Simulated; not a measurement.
# Sn2Ni4Mn2, PBE: a self-consistent calculation at fixed positions

Program: an electronic-structure code (development build), plane waves with its own PAW datasets. The cell is a crystal's, with a point defect. It was generated, and needn't be a real material.

## Input

Lengths are in Å, energies in eV and positions fractional. Keys for the starting density, mixing and convergence are left out.

```yaml
crystal:
  lattice:
    - [-3.037298, 0.010674, 3.040434]
    - [2.995536, -0.009575, 2.998672]
    - [-0.020249, 5.984892, 0.001099]
  atoms:
    - { symbol: Sn, position: [0.964492, 0.02312, 0.525906] }
    - { symbol: Ni, position: [0.443432, 0.508999, 0.005527] }
    - { symbol: Mn, position: [0.013709, 0.962779, 0.979483] }
    - { symbol: Mn, position: [0.533923, 0.477572, 0.470346] }
    - { symbol: Ni, position: [0.935188, 0.352202, 0.224252] }
    - { symbol: Ni, position: [0.534294, 0.019712, 0.709811] }
    - { symbol: Sn, position: [0.053548, 0.425976, 0.766301] }
    - { symbol: Ni, position: [0.456371, 0.013871, 0.245637] }
kpoints:
  mp_grid: { grid: [4, 4, 3], shift: [0.5, 0.5, 0.5] }
magnetization:
  spin_polarized: false
scf:
  occupations: { method: fermi_dirac }
  lower_state_search: "off"
hamiltonian:
  pseudopotentials: { kind: paw }
  xc: pbe
basis:
  ecutwfc: 420
```

## Result

- Free energy: -43197.6464 eV per cell, -5399.7058 eV per atom (its zero depends on the PAW datasets)
- Energy extrapolated to zero smearing: -43197.4119 eV per cell
- Valence electrons: 130
- k-points at the start of the run: 24
- Spin: not polarised

Electrons near each atom are the smooth valence density's integral over a sphere (radii in Å: Sn 1.40, Ni 1.38, Mn 1.40). The spheres may overlap, only waves up to 11 Å⁻¹ are summed, and the values aren't ionic charges.

| Atom | Electrons |
|---|---|
| Sn 1 | 13.08 |
| Ni 2 | 17.81 |
| Mn 3 | 14.82 |
| Mn 4 | 14.66 |
| Ni 5 | 18.06 |
| Ni 6 | 18.09 |
| Sn 7 | 13.04 |
| Ni 8 | 17.75 |

Long-wave Fourier components of the smooth valence density, as its integral over the cell times exp(-iG·r), in electrons:

| h k l | d, Å | Re | Im |
|---|---|---|---|
| 0 0 1 | 5.985 | 5.25 | -4.52 |
| 1 0 0 | 4.298 | -10.3 | 0.28 |
| 0 1 0 | 4.239 | 6.87 | -19.9 |
| 1 0 1 | 3.499 | 7.67 | -9.61 |
| 1 0 -1 | 3.482 | 4.06 | -11.8 |
| 0 1 -1 | 3.466 | 0.37 | -1.00 |
| 0 1 1 | 3.452 | -14.2 | 9.85 |
| 1 1 0 | 3.019 | 4.43 | -6.87 |
| 1 -1 0 | 3.016 | -4.05 | 10.7 |
| 0 0 2 | 2.992 | -5.36 | -7.06 |
| 1 -1 1 | 2.701 | 0.62 | 9.77 |
| 1 1 1 | 2.696 | -11.7 | -1.18 |
| 1 1 -1 | 2.695 | 24.8 | 5.32 |
| 1 -1 -1 | 2.686 | 10.9 | -1.74 |

This state isn't known to be the ground state.
